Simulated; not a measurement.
# LuBi2O4Br, r2SCAN: a self-consistent calculation at fixed positions

Program: an electronic-structure code (development build), plane waves with its own PAW datasets. The cell is strained, with displaced atoms. It was generated, and needn't be a real material.

## Input

Lengths are in Å, energies in eV and positions fractional. Keys for the starting density, mixing and convergence are left out.

```yaml
crystal:
  lattice:
    - [3.917399, 0.025154, -0.026436]
    - [0.025154, 3.878793, 0.002962]
    - [-0.062772, 0.007034, 9.29162]
  atoms:
    - { symbol: Lu, position: [0.984069, 0.047887, 0.996992] }
    - { symbol: Bi, position: [0.520324, 0.504412, 0.720009] }
    - { symbol: Bi, position: [0.460974, 0.51869, 0.273548] }
    - { symbol: O, position: [0.534655, 0.992952, 0.847012] }
    - { symbol: O, position: [0.005807, 0.513007, 0.832087] }
    - { symbol: O, position: [0.55068, 0.992848, 0.160884] }
    - { symbol: O, position: [0.991296, 0.528254, 0.119521] }
    - { symbol: Br, position: [0.012712, 0.060122, 0.483188] }
kpoints:
  mp_grid: { grid: [5, 5, 2], shift: [0.0, 0.5, 0.0] }
magnetization:
  spin_polarized: false
scf:
  occupations: { method: fermi_dirac, width: 0.0365 }
  lower_state_search: "off"
hamiltonian:
  pseudopotentials: { kind: paw }
  xc: r2scan
basis:
  ecutwfc: 500
```

## Result

- Free energy: -44638.8880 eV per cell, -5579.8610 eV per atom (its zero depends on the PAW datasets)
- Energy extrapolated to zero smearing: -44638.8880 eV per cell
- Valence electrons: 86
- k-points at the start of the run: 26
- Spin: not polarised

Electrons near each atom are the smooth valence density's integral over a sphere (radii in Å: Lu 1.40, Bi 1.40, O 0.95, Br 1.40). The spheres may overlap, only waves up to 11 Å⁻¹ are summed, and the values aren't ionic charges.

| Atom | Electrons |
|---|---|
| Lu 1 | 22.89 |
| Bi 2 | 12.70 |
| Bi 3 | 12.62 |
| O 4 | 5.70 |
| O 5 | 5.71 |
| O 6 | 5.71 |
| O 7 | 5.69 |
| Br 8 | 6.11 |

Long-wave Fourier components of the smooth valence density, as its integral over the cell times exp(-iG·r), in electrons:

| h k l | d, Å | Re | Im |
|---|---|---|---|
| 0 0 1 | 9.291 | 26.4 | 0.63 |
| 0 0 2 | 4.646 | -1.74 | 0.41 |
| 1 0 0 | 3.917 | 4.84 | 3.30 |
| 0 1 0 | 3.878 | 3.17 | -4.12 |
| 1 0 -1 | 3.627 | 21.6 | 3.06 |
| 1 0 1 | 3.592 | 16.3 | 4.67 |
| 0 1 1 | 3.581 | 18.1 | -4.44 |
| 0 1 -1 | 3.577 | 16.1 | -2.10 |
| 0 0 3 | 3.097 | 5.78 | -2.55 |
| 1 0 -2 | 3.015 | 34.3 | 0.49 |
| 0 1 2 | 2.980 | 32.7 | -4.84 |
| 0 1 -2 | 2.975 | 31.2 | -10.0 |
| 1 0 2 | 2.975 | 37.1 | 2.49 |
| 1 1 0 | 2.774 | 15.6 | -1.57 |

This state isn't known to be the ground state.
